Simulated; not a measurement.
# Al2Fe4O8, r2SCAN: a self-consistent calculation at fixed positions

Program: an electronic-structure code (development build), plane waves with its own PAW datasets. The cell is a known structure type with other elements put in, then strained and with its atoms displaced. It was generated, and needn't be a real material.

## Input

Lengths are in Å, energies in eV and positions fractional. Keys for the starting density, mixing and convergence are left out.

```yaml
crystal:
  lattice:
    - [-0.05675, 4.17347, 4.125743]
    - [4.097979, -0.024594, 4.093586]
    - [4.091597, 4.134932, -0.018212]
  atoms:
    - { symbol: Al, position: [0.015767, 0.973961, 0.998173] }
    - { symbol: Al, position: [0.217855, 0.261708, 0.245202] }
    - { symbol: Fe, position: [0.636158, 0.617574, 0.623473] }
    - { symbol: Fe, position: [0.11683, 0.631717, 0.645822] }
    - { symbol: Fe, position: [0.607632, 0.629542, 0.109766] }
    - { symbol: Fe, position: [0.621833, 0.142756, 0.634915] }
    - { symbol: O, position: [0.37808, 0.382469, 0.368544] }
    - { symbol: O, position: [0.36669, 0.876301, 0.887213] }
    - { symbol: O, position: [0.373047, 0.395115, 0.861773] }
    - { symbol: O, position: [0.901576, 0.354805, 0.885444] }
    - { symbol: O, position: [0.879429, 0.373387, 0.371097] }
    - { symbol: O, position: [0.85207, 0.873625, 0.892385] }
    - { symbol: O, position: [0.374492, 0.884136, 0.364471] }
    - { symbol: O, position: [0.878303, 0.880798, 0.362081] }
kpoints:
  mp_grid: { grid: [4, 4, 4], shift: [0.5, 0.5, 0.0] }
magnetization:
  spin_polarized: false
scf:
  occupations: { method: fermi_dirac }
  lower_state_search: "off"
hamiltonian:
  pseudopotentials: { kind: paw }
  xc: r2scan
basis:
  ecutwfc: 500
```

## Result

- Free energy: -23575.3577 eV per cell, -1683.9541 eV per atom (its zero depends on the PAW datasets)
- Energy extrapolated to zero smearing: -23575.1181 eV per cell
- Valence electrons: 118
- k-points at the start of the run: 32
- Spin: not polarised

Electrons near each atom are the smooth valence density's integral over a sphere (radii in Å: Al 1.40, Fe 1.40, O 0.95). The spheres may overlap, only waves up to 11 Å⁻¹ are summed, and the values aren't ionic charges.

| Atom | Electrons |
|---|---|
| Al 1 | 4.44 |
| Al 2 | 4.08 |
| Fe 3 | 15.70 |
| Fe 4 | 15.86 |
| Fe 5 | 16.01 |
| Fe 6 | 15.81 |
| O 7 | 5.71 |
| O 8 | 5.81 |
| O 9 | 5.80 |
| O 10 | 5.73 |
| O 11 | 5.84 |
| O 12 | 5.80 |
| O 13 | 5.72 |
| O 14 | 5.75 |

Long-wave Fourier components of the smooth valence density, as its integral over the cell times exp(-iG·r), in electrons:

| h k l | d, Å | Re | Im |
|---|---|---|---|
| 1 0 0 | 4.825 | -17.3 | 17.2 |
| 0 1 0 | 4.775 | -18.6 | 17.2 |
| 0 0 1 | 4.766 | -13.7 | 19.0 |
| 1 1 1 | 4.737 | -19.2 | -17.3 |
| 1 0 1 | 4.166 | -1.72 | -0.73 |
| 0 1 1 | 4.123 | 1.07 | 0.13 |
| 1 1 0 | 4.119 | 1.93 | -0.15 |
| 1 -1 0 | 2.953 | 0.76 | 0.06 |
| 2 1 1 | 2.934 | 0.03 | 1.70 |
| 1 0 -1 | 2.932 | 0.66 | -1.54 |
| 0 1 -1 | 2.924 | 0.98 | 4.96 |
| 1 1 2 | 2.908 | 0.45 | -9.35 |
| 1 2 1 | 2.896 | 0.81 | 1.85 |
| 2 0 1 | 2.523 | 19.1 | 11.5 |

This state isn't known to be the ground state.
